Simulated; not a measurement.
# Sb4Bi4Pd4, PBEsol +U: a self-consistent calculation at fixed positions

Program: an electronic-structure code (development build), plane waves with its own PAW datasets. The cell is a known structure type with other elements put in, at an estimated volume. It was generated, and needn't be a real material.

## Input

Lengths are in Å, energies in eV and positions fractional. Keys for the starting density, mixing and convergence are left out.

```yaml
crystal:
  lattice:
    - [7.31790388, 0.0, 0.0]
    - [0.0, 4.60617727, 0.0]
    - [0.0, 0.0, 8.45199702]
  atoms:
    - { symbol: Sb, position: [0.2584, 0.25, 0.109] }
    - { symbol: Sb, position: [0.2416, 0.75, 0.609] }
    - { symbol: Sb, position: [0.7584, 0.25, 0.391] }
    - { symbol: Sb, position: [0.7416, 0.75, 0.891] }
    - { symbol: Bi, position: [0.5201, 0.25, 0.6983] }
    - { symbol: Bi, position: [0.9799, 0.75, 0.1983] }
    - { symbol: Bi, position: [0.0201, 0.25, 0.8017] }
    - { symbol: Bi, position: [0.4799, 0.75, 0.3017] }
    - { symbol: Pd, position: [0.6549, 0.25, 0.068] }
    - { symbol: Pd, position: [0.8451, 0.75, 0.568] }
    - { symbol: Pd, position: [0.1549, 0.25, 0.432] }
    - { symbol: Pd, position: [0.3451, 0.75, 0.932] }
kpoints:
  mp_grid: { grid: [3, 4, 2], shift: [0.0, 0.0, 0.5] }
magnetization:
  spin_polarized: false
scf:
  occupations: { method: fermi_dirac }
  lower_state_search: "off"
hamiltonian:
  pseudopotentials: { kind: paw }
  xc: pbesol
  hubbard:
    projectors: all-electron-ortho-atomic
    sites: [{ species: Pd, l: d, u: 4.17, j: 0.93 }]
basis:
  ecutwfc: 420
```

## Result

- Free energy: -102224.6460 eV per cell, -8518.7205 eV per atom (its zero depends on the PAW datasets)
- Energy extrapolated to zero smearing: -102224.5770 eV per cell
- Valence electrons: 192
- k-points at the start of the run: 6
- Spin: not polarised

Electrons near each atom are the smooth valence density's integral over a sphere (radii in Å: Sb 1.40, Bi 1.40, Pd 1.40). The spheres may overlap, only waves up to 11 Å⁻¹ are summed, and the values aren't ionic charges.

| Atom | Electrons |
|---|---|
| Sb 1 | 13.08 |
| Sb 2 | 13.08 |
| Sb 3 | 13.08 |
| Sb 4 | 13.08 |
| Bi 5 | 12.71 |
| Bi 6 | 12.71 |
| Bi 7 | 12.71 |
| Bi 8 | 12.71 |
| Pd 9 | 17.26 |
| Pd 10 | 17.26 |
| Pd 11 | 17.26 |
| Pd 12 | 17.26 |

Eigenvalues of the Hubbard occupation matrices (for one spin):

- Pd 9 4d: 0.93 0.94 0.95 0.98 0.98
- Pd 10 4d: 0.93 0.94 0.95 0.98 0.98
- Pd 11 4d: 0.93 0.94 0.95 0.98 0.98
- Pd 12 4d: 0.93 0.94 0.95 0.98 0.98

Long-wave Fourier components of the smooth valence density, as its integral over the cell times exp(-iG·r), in electrons:

| h k l | d, Å | Re | Im |
|---|---|---|---|
| 1 0 1 | 5.532 | -19.0 | 0.00 |
| 1 0 -1 | 5.532 | -19.0 | 0.00 |
| 0 0 2 | 4.226 | 13.3 | 0.00 |
| 0 1 1 | 4.045 | -12.4 | 0.00 |
| 0 1 -1 | 4.045 | 12.4 | 0.00 |
| 1 0 2 | 3.660 | -3.75 | 0.00 |
| 1 0 -2 | 3.660 | 3.75 | 0.00 |
| 2 0 0 | 3.659 | -23.8 | 0.00 |
| 1 1 1 | 3.540 | 7.12 | 0.00 |
| 1 1 -1 | 3.540 | 7.12 | 0.00 |
| 1 -1 1 | 3.540 | -7.12 | 0.00 |
| 1 -1 -1 | 3.540 | -7.12 | 0.00 |
| 2 0 1 | 3.358 | -8.75 | 0.00 |
| 2 0 -1 | 3.358 | 8.75 | 0.00 |

This state isn't known to be the ground state.
